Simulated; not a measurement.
# MgN2Be2, a composed functional: a self-consistent calculation at fixed positions

Program: an electronic-structure code (development build), plane waves with its own PAW datasets. The cell is strained, with displaced atoms. It was generated, and needn't be a real material.

## Input

Lengths are in Å, energies in eV and positions fractional. Keys for the starting density, mixing and convergence are left out.

```yaml
crystal:
  lattice:
    - [1.475912, 2.519976, -0.045107]
    - [-1.475318, 2.519633, -0.032409]
    - [-0.021861, -0.077051, 4.969043]
  atoms:
    - { symbol: Mg, position: [0.027303, 0.003428, 0.011011] }
    - { symbol: "N", position: [0.352869, 0.339729, 0.277043] }
    - { symbol: "N", position: [0.656292, 0.660489, 0.720689] }
    - { symbol: Be, position: [0.347421, 0.321989, 0.640783] }
    - { symbol: Be, position: [0.664575, 0.630893, 0.35663] }
kpoints:
  mp_grid: { grid: [5, 5, 2], shift: [0, 0, 0] }
magnetization:
  spin_polarized: false
scf:
  occupations: { method: fermi_dirac, width: 0.1385 }
hamiltonian:
  pseudopotentials: { kind: paw }
  xc: { preset: r2scan0, exx: 0.249 }
basis:
  ecutwfc: 500
```

## Result

The hybrid ran on the mesh above. Its free energy and density were then corrected to a 7×7×4 mesh, by adding the change that an r2SCAN run showed between the two meshes.

- Free energy: -2887.7145 eV per cell, -577.5429 eV per atom (its zero depends on the PAW datasets)
- Valence electrons: 24
- k-points at the start of the run: 26
- Spin: not polarised

Electrons near each atom are the smooth valence density's integral over a sphere (radii in Å: Mg 1.40, N 1.02, Be 1.31). The spheres may overlap, only waves up to 11 Å⁻¹ are summed, and the values aren't ionic charges.

| Atom | Electrons |
|---|---|
| Mg 1 | 9.83 |
| N 2 | 5.26 |
| N 3 | 5.21 |
| Be 4 | 3.75 |
| Be 5 | 3.89 |

Long-wave Fourier components of the smooth valence density, as the integral over the cell of the density times exp(-iG·r), in electrons:

| h k l | d, Å | Re | Im |
|---|---|---|---|
| 0 0 1 | 4.967 | 5.36 | -0.60 |
| 1 0 0 | 2.546 | 2.54 | -1.03 |
| 0 1 0 | 2.546 | 2.90 | -0.20 |
| 1 1 0 | 2.519 | 3.92 | -1.21 |
| 0 0 2 | 2.484 | 0.68 | -0.99 |
| 1 0 -1 | 2.288 | 10.9 | -0.82 |
| 1 1 -1 | 2.275 | 2.10 | -0.56 |
| 0 1 -1 | 2.273 | 11.0 | 0.21 |
| 0 1 1 | 2.259 | 2.73 | -0.51 |
| 1 0 1 | 2.245 | 2.79 | -1.41 |
| 1 1 1 | 2.219 | 10.7 | -1.74 |
| 1 0 -2 | 1.799 | 6.33 | -0.19 |
| 1 1 -2 | 1.796 | 7.57 | -0.43 |
| 0 1 -2 | 1.785 | 6.06 | 0.66 |

This state isn't known to be the ground state.
